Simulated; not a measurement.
# Sr2RuO4, r2SCAN: a self-consistent calculation at fixed positions

Program: an electronic-structure code (development build), plane waves with its own PAW datasets. The cell is a slab in vacuum. It was generated, and needn't be a real material.

## Input

Lengths are in Å, energies in eV and positions fractional. Keys for the starting density, mixing and convergence are left out.

```yaml
crystal:
  lattice:
    - [4.038621, 0.0, 0.0]
    - [-2.115329, -8.778947, 0.0]
    - [0.0, 0.0, 18.76158496]
  atoms:
    - { symbol: Sr, position: [0.53122, 0.072819, 0.5328596] }
    - { symbol: Sr, position: [0.202668, 0.473135, 0.54694659] }
    - { symbol: Ru, position: [0.820123, 0.761447, 0.53832085] }
    - { symbol: O, position: [0.979076, 0.926274, 0.46879734] }
    - { symbol: O, position: [0.36484, 0.730338, 0.53766894] }
    - { symbol: O, position: [0.822498, 0.58698, 0.46323649] }
    - { symbol: O, position: [0.088138, 0.268007, 0.45305341] }
kpoints:
  mp_grid: { grid: [5, 2, 1], shift: [0.0, 0.5, 0.0] }
magnetization:
  spin_polarized: false
scf:
  occupations: { method: fermi_dirac }
  lower_state_search: "off"
hamiltonian:
  pseudopotentials: { kind: paw }
  xc: r2scan
efield:
  axis: 3
  dipole_correction: true
basis:
  ecutwfc: 500
```

## Result

- Free energy: -15268.5399 eV per cell, -2181.2200 eV per atom (its zero depends on the PAW datasets)
- Energy extrapolated to zero smearing: -15268.3839 eV per cell
- Valence electrons: 60
- k-points at the start of the run: 5
- Spin: not polarised

Electrons near each atom are the smooth valence density's integral over a sphere (radii in Å: Sr 1.40, Ru 1.40, O 0.95). The spheres may overlap, only waves up to 11 Å⁻¹ are summed, and the values aren't ionic charges.

| Atom | Electrons |
|---|---|
| Sr 1 | 7.93 |
| Sr 2 | 8.11 |
| Ru 3 | 15.39 |
| O 4 | 5.48 |
| O 5 | 5.73 |
| O 6 | 5.38 |
| O 7 | 5.34 |

Long-wave Fourier components of the smooth valence density, as its integral over the cell times exp(-iG·r), in electrons:

| h k l | d, Å | Re | Im |
|---|---|---|---|
| 0 0 1 | 18.762 | -57.3 | 5.40 |
| 0 0 2 | 9.381 | 49.7 | -9.63 |
| 0 1 0 | 8.779 | -0.94 | 15.2 |
| 0 1 1 | 7.952 | -3.61 | -15.1 |
| 0 1 -1 | 7.952 | 4.98 | -14.3 |
| 0 1 2 | 6.410 | 8.01 | 14.0 |
| 0 1 -2 | 6.410 | -7.98 | 12.5 |
| 0 0 3 | 6.254 | -38.9 | 12.1 |
| 0 1 3 | 5.094 | -11.6 | -11.9 |
| 0 1 -3 | 5.094 | 9.65 | -10.3 |
| 0 0 4 | 4.690 | 26.7 | -12.9 |
| 0 2 0 | 4.389 | -6.94 | -1.77 |
| 0 2 1 | 4.274 | 7.02 | 0.49 |
| 0 2 -1 | 4.274 | 6.20 | 3.00 |

This state isn't known to be the ground state.
